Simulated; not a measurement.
# ZrPd, r2SCAN: a self-consistent calculation at fixed positions

Program: an electronic-structure code (development build), plane waves with its own PAW datasets. The system is an isolated atom, molecule or cluster in a periodic box.

## Input

Lengths are in Å, energies in eV and positions fractional. Keys for the starting density, mixing and convergence are left out.

```yaml
crystal:
  lattice:
    - [10.517779, 0.0, 0.0]
    - [0.0, 12.14622, 0.0]
    - [0.0, 0.0, 9.631204]
  atoms:
    - { symbol: Zr, position: [0.395362093, 0.368494467, 0.457186482], spin: -1.3 }
    - { symbol: Pd, position: [0.604637907, 0.631505533, 0.542813518], spin: -1.13 }
kpoints:
  mp_grid: { grid: [1, 1, 1], shift: [0.0, 0.0, 0.0] }
magnetization:
  spin_polarized: true
scf:
  occupations: { method: fermi_dirac }
  lower_state_search: "off"
hamiltonian:
  pseudopotentials: { kind: paw }
  xc: r2scan
basis:
  ecutwfc: 500
```

## Result

- Free energy: -11171.5447 eV per cell, -5585.7723 eV per atom (its zero depends on the PAW datasets)
- Valence electrons: 30
- Spin: collinear
- Total spin moment of the cell: about -4.0 μB

Electrons near each atom are the smooth valence density's integral over a sphere (radii in Å: Zr 1.40, Pd 1.40). The spheres may overlap, only waves up to 11 Å⁻¹ are summed, and the values aren't ionic charges. The spin moments are the program's own, from other spheres that don't overlap.

| Atom | Electrons | Spin moment, μB |
|---|---|---|
| Zr 1 | 9.93 | -2.73 |
| Pd 2 | 17.00 | -0.16 |

Long-wave Fourier components of the smooth valence density, as its integral over the cell times exp(-iG·r), in electrons:

| h k l | d, Å | Re | Im |
|---|---|---|---|
| 0 1 0 | 12.146 | -19.6 | 4.70 |
| 1 0 0 | 10.518 | -22.6 | 3.93 |
| 0 0 1 | 9.631 | -27.2 | 1.72 |
| 1 1 0 | 7.951 | 2.53 | -6.40 |
| 1 -1 0 | 7.951 | 27.0 | 1.08 |
| 0 1 1 | 7.547 | 12.5 | -5.74 |
| 0 1 -1 | 7.547 | 23.1 | -3.43 |
| 1 0 1 | 7.103 | 16.2 | -5.19 |
| 1 0 -1 | 7.103 | 24.8 | -2.46 |
| 1 1 1 | 6.132 | 4.55 | 6.34 |
| 1 1 -1 | 6.132 | -9.13 | 6.08 |
| 1 -1 1 | 6.132 | -25.8 | 0.64 |
| 1 -1 -1 | 6.132 | -23.5 | -2.75 |
| 0 2 0 | 6.073 | -1.98 | -6.42 |

This state isn't known to be the ground state.
